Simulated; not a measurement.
# Sn2Mn2Ni4, PBE: a self-consistent calculation at fixed positions

Program: an electronic-structure code (development build), plane waves with its own PAW datasets. The cell is strained, with displaced atoms. It was generated, and needn't be a real material.

## Input

Lengths are in Å, energies in eV and positions fractional. Keys for the starting density, mixing and convergence are left out.

```yaml
crystal:
  lattice:
    - [-3.080433, -0.001222, 3.106122]
    - [3.066882, -0.009638, 3.092571]
    - [-0.008416, 6.194731, -0.01086]
  atoms:
    - { symbol: Sn, position: [0.028871, 0.966996, 0.467] }
    - { symbol: Sn, position: [0.507082, 0.447014, 0.990121] }
    - { symbol: Mn, position: [0.005383, 0.039033, 0.015776] }
    - { symbol: Mn, position: [0.49787, 0.449505, 0.488039] }
    - { symbol: Ni, position: [0.010278, 0.48094, 0.248821] }
    - { symbol: Ni, position: [0.538612, 0.990322, 0.741927] }
    - { symbol: Ni, position: [0.004469, 0.501495, 0.743266] }
    - { symbol: Ni, position: [0.50835, 0.028089, 0.235963] }
kpoints:
  mp_grid: { grid: [4, 4, 3], shift: [0.0, 0.5, 0.0] }
magnetization:
  spin_polarized: false
scf:
  occupations: { method: fermi_dirac, width: 0.0138 }
  lower_state_search: "off"
hamiltonian:
  pseudopotentials: { kind: paw }
  xc: pbe
basis:
  ecutwfc: 420
```

## Result

- Free energy: -43202.1488 eV per cell, -5400.2686 eV per atom (its zero depends on the PAW datasets)
- Energy extrapolated to zero smearing: -43202.1399 eV per cell
- Valence electrons: 130
- k-points at the start of the run: 24
- Spin: not polarised

Electrons near each atom are the smooth valence density's integral over a sphere (radii in Å: Sn 1.40, Mn 1.40, Ni 1.38). The spheres may overlap, only waves up to 11 Å⁻¹ are summed, and the values aren't ionic charges.

| Atom | Electrons |
|---|---|
| Sn 1 | 12.41 |
| Sn 2 | 12.44 |
| Mn 3 | 14.40 |
| Mn 4 | 14.35 |
| Ni 5 | 17.78 |
| Ni 6 | 17.59 |
| Ni 7 | 17.57 |
| Ni 8 | 17.86 |

Long-wave Fourier components of the smooth valence density, as its integral over the cell times exp(-iG·r), in electrons:

| h k l | d, Å | Re | Im |
|---|---|---|---|
| 0 0 1 | 6.195 | 0.25 | -4.07 |
| 1 0 0 | 4.374 | 0.28 | 1.11 |
| 0 1 0 | 4.355 | 0.45 | -11.7 |
| 1 0 -1 | 3.574 | 7.17 | 4.11 |
| 1 0 1 | 3.572 | -0.27 | -0.63 |
| 0 1 -1 | 3.570 | 10.5 | -1.87 |
| 0 1 1 | 3.555 | -0.08 | -6.98 |
| 1 1 0 | 3.099 | -18.1 | 8.58 |
| 0 0 2 | 3.097 | -18.2 | -1.31 |
| 1 -1 0 | 3.074 | -18.4 | -1.98 |
| 1 1 -1 | 2.776 | 0.70 | -0.94 |
| 1 1 1 | 2.768 | -0.78 | -6.77 |
| 1 -1 1 | 2.756 | -3.48 | 2.30 |
| 1 -1 -1 | 2.750 | 4.12 | 7.12 |

This state isn't known to be the ground state.
